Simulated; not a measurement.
# Se4Ge3, a composed functional: a self-consistent calculation at fixed positions

Program: an electronic-structure code (development build), plane waves with its own PAW datasets. The cell is a crystal's, with a point defect. It was generated, and needn't be a real material.

## Input

Lengths are in Å, energies in eV and positions fractional. Keys for the starting density, mixing and convergence are left out.

```yaml
crystal:
  lattice:
    - [11.246577, -0.033527, -0.042982]
    - [-0.01187, 3.872285, -0.033125]
    - [-0.01744, -0.03796, 4.421978]
  atoms:
    - { symbol: Se, position: [0.148103, 0.765892, 0.473475] }
    - { symbol: Se, position: [0.343341, 0.289235, 0.007464] }
    - { symbol: Se, position: [0.620969, 0.761799, 0.013886] }
    - { symbol: Se, position: [0.864, 0.209181, 0.481702] }
    - { symbol: Ge, position: [0.388977, 0.748142, 0.584245] }
    - { symbol: Ge, position: [0.129647, 0.240692, 0.090892] }
    - { symbol: Ge, position: [0.891219, 0.776403, 0.92365] }
kpoints:
  mp_grid: { grid: [1, 4, 3], shift: [0, 0, 0] }
magnetization:
  spin_polarized: false
scf:
  occupations: { method: fermi_dirac }
hamiltonian:
  pseudopotentials: { kind: paw }
  xc:
    exchange: pbe
    correlation: pbe
    exx: [{ coeff: 0.191, omega: 0.676 }, { coeff: 0.124 }]
basis:
  ecutwfc: 420
```

## Result

The hybrid ran on the mesh above. Its free energy and density were then corrected to a 2×5×4 mesh, by adding the change that a PBE run showed between the two meshes.

- Free energy: -34765.5313 eV per cell, -4966.5045 eV per atom (its zero depends on the PAW datasets)
- Valence electrons: 106
- k-points at the start of the run: 7
- Spin: not polarised

Electrons near each atom are the smooth valence density's integral over a sphere (radii in Å: Se 1.40, Ge 1.40). The spheres may overlap, only waves up to 11 Å⁻¹ are summed, and the values aren't ionic charges.

| Atom | Electrons |
|---|---|
| Se 1 | 14.97 |
| Se 2 | 14.99 |
| Se 3 | 14.57 |
| Se 4 | 14.77 |
| Ge 5 | 12.39 |
| Ge 6 | 12.70 |
| Ge 7 | 12.35 |

Long-wave Fourier components of the smooth valence density, as its integral over the cell times exp(-iG·r), in electrons:

| h k l | d, Å | Re | Im |
|---|---|---|---|
| 1 0 0 | 11.246 | 8.97 | -12.9 |
| 2 0 0 | 5.623 | -6.85 | 11.0 |
| 0 0 1 | 4.421 | 9.98 | -0.63 |
| 1 0 -1 | 4.126 | -6.53 | 9.61 |
| 1 0 1 | 4.104 | -15.2 | -1.41 |
| 0 1 0 | 3.872 | 4.58 | 11.3 |
| 3 0 0 | 3.749 | -9.39 | 2.86 |
| 1 -1 0 | 3.668 | 12.6 | 15.2 |
| 1 1 0 | 3.654 | -1.47 | -4.88 |
| 2 0 -1 | 3.489 | 17.2 | -12.8 |
| 2 0 1 | 3.462 | -15.5 | -6.63 |
| 2 -1 0 | 3.198 | -13.0 | -8.05 |
| 2 1 0 | 3.180 | 14.3 | 6.62 |
| 0 1 -1 | 2.938 | 9.40 | -7.91 |

This state isn't known to be the ground state.
